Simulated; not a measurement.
# Co3YB2, r2SCAN +U: a self-consistent calculation at fixed positions

Program: an electronic-structure code (development build), plane waves with its own PAW datasets. The cell is strained, with displaced atoms. It was generated, and needn't be a real material.

## Input

Lengths are in Å, energies in eV and positions fractional. Keys for the starting density, mixing and convergence are left out.

```yaml
crystal:
  lattice:
    - [2.565516, 4.445475, 0.028995]
    - [-2.526543, 4.422974, 0.044917]
    - [-0.009567, 0.025641, 3.071533]
  atoms:
    - { symbol: Co, position: [0.536243, 0.447027, 0.44163] }
    - { symbol: Co, position: [0.49486, 0.032868, 0.447369] }
    - { symbol: Co, position: [0.034294, 0.481579, 0.408595] }
    - { symbol: "Y", position: [0.980385, 0.043898, 0.01522] }
    - { symbol: B, position: [0.359689, 0.269632, 0.98677] }
    - { symbol: B, position: [0.668177, 0.684274, 0.9143] }
kpoints:
  mp_grid: { grid: [4, 4, 6], shift: [0.0, 0.0, 0.5] }
magnetization:
  spin_polarized: false
scf:
  occupations: { method: fermi_dirac }
  lower_state_search: "off"
hamiltonian:
  pseudopotentials: { kind: paw }
  xc: r2scan
  hubbard:
    projectors: all-electron-ortho-atomic
    sites: [{ species: Co, l: d, u_eff: 5.15 }]
basis:
  ecutwfc: 500
```

## Result

- Free energy: -19555.8476 eV per cell, -3259.3079 eV per atom (its zero depends on the PAW datasets)
- Energy extrapolated to zero smearing: -19555.8259 eV per cell
- Valence electrons: 68
- k-points at the start of the run: 48
- Spin: not polarised

Electrons near each atom are the smooth valence density's integral over a sphere (radii in Å: Co 1.39, Y 1.40, B 1.15). The spheres may overlap, only waves up to 11 Å⁻¹ are summed, and the values aren't ionic charges.

| Atom | Electrons |
|---|---|
| Co 1 | 17.23 |
| Co 2 | 17.83 |
| Co 3 | 17.23 |
| Y 4 | 9.05 |
| B 5 | 3.42 |
| B 6 | 2.68 |

Eigenvalues of the Hubbard occupation matrices (for one spin):

- Co 1 3d: 0.61 0.71 0.82 0.90 0.94
- Co 2 3d: 0.66 0.73 0.79 0.90 0.92
- Co 3 3d: 0.57 0.72 0.83 0.91 0.94

Long-wave Fourier components of the smooth valence density, as its integral over the cell times exp(-iG·r), in electrons:

| h k l | d, Å | Re | Im |
|---|---|---|---|
| 1 1 0 | 4.434 | -9.83 | 4.29 |
| 1 0 0 | 4.433 | -9.65 | 0.84 |
| 0 1 0 | 4.399 | -8.00 | -11.8 |
| 0 0 1 | 3.071 | -27.0 | -15.5 |
| 2 1 0 | 2.566 | -4.88 | 3.23 |
| 1 2 0 | 2.546 | -4.16 | -1.74 |
| 1 -1 0 | 2.546 | -6.77 | -3.93 |
| 1 1 1 | 2.545 | 14.7 | 0.53 |
| 0 1 1 | 2.535 | 9.28 | 11.4 |
| 1 0 1 | 2.528 | 14.2 | 1.39 |
| 1 0 -1 | 2.521 | 15.9 | -0.54 |
| 1 1 -1 | 2.505 | 10.5 | -9.56 |
| 0 1 -1 | 2.502 | 15.9 | -0.35 |
| 2 2 0 | 2.217 | 33.2 | -4.59 |

This state isn't known to be the ground state.
